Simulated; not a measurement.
# Na2H2F4, r2SCAN: a self-consistent calculation at fixed positions

Program: an electronic-structure code (development build), plane waves with its own PAW datasets. The cell is strained, with displaced atoms. It was generated, and needn't be a real material.

## Input

Lengths are in Å, energies in eV and positions fractional. Keys for the starting density, mixing and convergence are left out.

```yaml
crystal:
  lattice:
    - [1.186717, -1.414749, -2.931475]
    - [-1.171113, 5.087964, -2.914565]
    - [3.870945, 3.257937, -0.000872]
  atoms:
    - { symbol: Na, position: [0.014933, 0.962251, 0.023214] }
    - { symbol: Na, position: [0.476637, 0.491354, 0.016093] }
    - { symbol: H, position: [0.506189, 0.98199, 0.497496] }
    - { symbol: H, position: [0.022727, 0.497739, 0.489748] }
    - { symbol: F, position: [0.492746, 0.074544, 0.231626] }
    - { symbol: F, position: [0.99462, 0.577101, 0.225716] }
    - { symbol: F, position: [0.960901, 0.405917, 0.783524] }
    - { symbol: F, position: [0.4762, 0.919207, 0.76873] }
kpoints:
  mp_grid: { grid: [5, 4, 4], shift: [0.0, 0.5, 0.5] }
magnetization:
  spin_polarized: false
scf:
  occupations: { method: fermi_dirac }
  lower_state_search: "off"
hamiltonian:
  pseudopotentials: { kind: paw }
  xc: r2scan
basis:
  ecutwfc: 500
```

## Result

- Free energy: -6254.5225 eV per cell, -781.8153 eV per atom (its zero depends on the PAW datasets)
- Energy extrapolated to zero smearing: -6254.5225 eV per cell
- Valence electrons: 48
- k-points at the start of the run: 40
- Spin: not polarised

Electrons near each atom are the smooth valence density's integral over a sphere (radii in Å: Na 1.40, H 0.66, F 0.96). The spheres may overlap, only waves up to 11 Å⁻¹ are summed, and the values aren't ionic charges.

| Atom | Electrons |
|---|---|
| Na 1 | 8.54 |
| Na 2 | 8.50 |
| H 3 | 0.65 |
| H 4 | 0.59 |
| F 5 | 6.76 |
| F 6 | 6.77 |
| F 7 | 6.72 |
| F 8 | 6.75 |

Long-wave Fourier components of the smooth valence density, as its integral over the cell times exp(-iG·r), in electrons:

| h k l | d, Å | Re | Im |
|---|---|---|---|
| 0 1 0 | 5.485 | 0.14 | 1.08 |
| 0 0 1 | 4.641 | 17.8 | -1.92 |
| 0 1 1 | 4.546 | -0.21 | 1.01 |
| 1 0 0 | 3.465 | -0.07 | -1.25 |
| 0 1 -1 | 3.002 | -1.39 | 0.96 |
| 1 -1 0 | 2.932 | -7.77 | -3.04 |
| 1 1 0 | 2.926 | -5.70 | -0.50 |
| 0 2 1 | 2.926 | -4.72 | 1.09 |
| 1 0 1 | 2.776 | -0.06 | -1.81 |
| 1 0 -1 | 2.776 | 1.40 | -0.88 |
| 1 -1 -1 | 2.758 | 19.4 | 0.50 |
| 1 1 1 | 2.754 | 22.6 | 1.91 |
| 0 2 0 | 2.743 | 23.8 | 4.51 |
| 0 1 2 | 2.529 | 0.23 | 0.36 |

This state isn't known to be the ground state.
